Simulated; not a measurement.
# SnGe, a composed functional: a self-consistent calculation at fixed positions

Program: an electronic-structure code (development build), plane waves with its own PAW datasets. The cell is a known structure type with other elements put in, then strained and with its atoms displaced. It was generated, and needn't be a real material.

## Input

Lengths are in Å, energies in eV and positions fractional. Keys for the starting density, mixing and convergence are left out.

```yaml
crystal:
  lattice:
    - [0.039561, 2.717513, 2.736626]
    - [2.751919, 0.025805, 2.750382]
    - [2.802907, 2.782257, -0.025182]
  atoms:
    - { symbol: Sn, position: [0.938862, 0.000363, 0.058413] }
    - { symbol: Ge, position: [0.450095, 0.50429, 0.519519] }
kpoints:
  mp_grid: { grid: [6, 6, 6], shift: [0.5, 0.5, 0.0] }
magnetization:
  spin_polarized: false
scf:
  occupations: { method: fermi_dirac }
  lower_state_search: "off"
hamiltonian:
  pseudopotentials: { kind: paw }
  xc: { exchange: r2scan, correlation: pbe }
basis:
  ecutwfc: 500
```

## Result

- Free energy: -10339.8987 eV per cell, -5169.9494 eV per atom (its zero depends on the PAW datasets)
- Energy extrapolated to zero smearing: -10339.8789 eV per cell
- Valence electrons: 28
- k-points at the start of the run: 108
- Spin: not polarised

Electrons near each atom are the smooth valence density's integral over a sphere (radii in Å: Sn 1.40, Ge 1.40). The spheres may overlap, only waves up to 11 Å⁻¹ are summed, and the values aren't ionic charges.

| Atom | Electrons |
|---|---|
| Sn 1 | 12.31 |
| Ge 2 | 13.10 |

Long-wave Fourier components of the smooth valence density, as its integral over the cell times exp(-iG·r), in electrons:

| h k l | d, Å | Re | Im |
|---|---|---|---|
| 0 0 1 | 3.230 | -1.96 | -1.88 |
| 1 1 1 | 3.191 | -1.35 | -1.52 |
| 0 1 0 | 3.151 | -1.48 | 0.25 |
| 1 0 0 | 3.130 | -1.63 | 0.10 |
| 0 1 1 | 2.756 | 16.1 | -4.09 |
| 1 1 0 | 2.756 | 15.8 | 5.40 |
| 1 0 1 | 2.736 | 16.5 | 1.87 |
| 1 1 2 | 1.974 | 12.0 | -1.47 |
| 0 1 -1 | 1.955 | 11.8 | 2.48 |
| 1 0 -1 | 1.953 | 10.1 | 6.45 |
| 1 2 1 | 1.945 | 12.0 | 1.03 |
| 2 1 1 | 1.928 | 10.8 | 5.16 |
| 1 -1 0 | 1.911 | 11.1 | 4.18 |
| 0 1 2 | 1.680 | -3.02 | -1.05 |

This state isn't known to be the ground state.
